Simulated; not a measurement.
# Y2Ru4Ge4, PBE: a self-consistent calculation at fixed positions

Program: an electronic-structure code (development build), plane waves with its own PAW datasets. The cell is disordered. It was generated, and needn't be a real material.

## Input

Lengths are in Å, energies in eV and positions fractional. Keys for the starting density, mixing and convergence are left out.

```yaml
crystal:
  lattice:
    - [5.141376, 0.413981, -1.473461]
    - [-0.685685, 6.326254, 0.622487]
    - [4.019729, 0.365363, 4.815422]
  atoms:
    - { symbol: "Y", position: [0.419564, 0.85385, 0.165788] }
    - { symbol: "Y", position: [0.966771, 0.545254, 0.052214] }
    - { symbol: Ru, position: [0.564879, 0.624721, 0.510639] }
    - { symbol: Ru, position: [0.954705, 0.77405, 0.631532] }
    - { symbol: Ru, position: [0.765333, 0.152287, 0.756952] }
    - { symbol: Ru, position: [0.280376, 0.265199, 0.708481] }
    - { symbol: Ge, position: [0.083974, 0.430372, 0.438159] }
    - { symbol: Ge, position: [0.313771, 0.888743, 0.771284] }
    - { symbol: Ge, position: [0.75897, 0.016984, 0.384422] }
    - { symbol: Ge, position: [0.533507, 0.4836, 0.911123] }
kpoints:
  mp_grid: { grid: [4, 3, 3], shift: [0.5, 0.5, 0.0] }
magnetization:
  spin_polarized: false
scf:
  occupations: { method: fermi_dirac, width: 0.0705 }
  lower_state_search: "off"
hamiltonian:
  pseudopotentials: { kind: paw }
  xc: pbe
basis:
  ecutwfc: 420
```

## Result

- Free energy: -48391.7681 eV per cell, -4839.1768 eV per atom (its zero depends on the PAW datasets)
- Energy extrapolated to zero smearing: -48391.6932 eV per cell
- Valence electrons: 142
- k-points at the start of the run: 18
- Spin: not polarised

Electrons near each atom are the smooth valence density's integral over a sphere (radii in Å: Y 1.40, Ru 1.40, Ge 1.40). The spheres may overlap, only waves up to 11 Å⁻¹ are summed, and the values aren't ionic charges.

| Atom | Electrons |
|---|---|
| Y 1 | 9.00 |
| Y 2 | 9.04 |
| Ru 3 | 15.27 |
| Ru 4 | 15.21 |
| Ru 5 | 15.15 |
| Ru 6 | 15.17 |
| Ge 7 | 13.03 |
| Ge 8 | 13.33 |
| Ge 9 | 12.94 |
| Ge 10 | 13.17 |

Long-wave Fourier components of the smooth valence density, as its integral over the cell times exp(-iG·r), in electrons:

| h k l | d, Å | Re | Im |
|---|---|---|---|
| 0 1 0 | 6.357 | -6.09 | 8.16 |
| 0 0 1 | 5.714 | -22.1 | 33.9 |
| 1 0 0 | 4.881 | -5.17 | 4.23 |
| 1 0 1 | 4.819 | -3.70 | -11.1 |
| 0 1 1 | 4.462 | 5.27 | 0.23 |
| 0 1 -1 | 4.065 | -12.0 | -8.10 |
| 1 -1 0 | 4.045 | 0.22 | 11.6 |
| 1 -1 1 | 3.853 | 7.15 | -5.65 |
| 1 1 1 | 3.828 | 7.93 | 1.53 |
| 1 1 0 | 3.719 | -0.83 | 3.81 |
| 0 2 0 | 3.178 | 7.62 | 4.95 |
| 1 0 -1 | 3.129 | -19.1 | -0.95 |
| 1 0 2 | 3.080 | -6.69 | 2.12 |
| 1 -1 -1 | 2.934 | -26.0 | -25.5 |

This state isn't known to be the ground state.
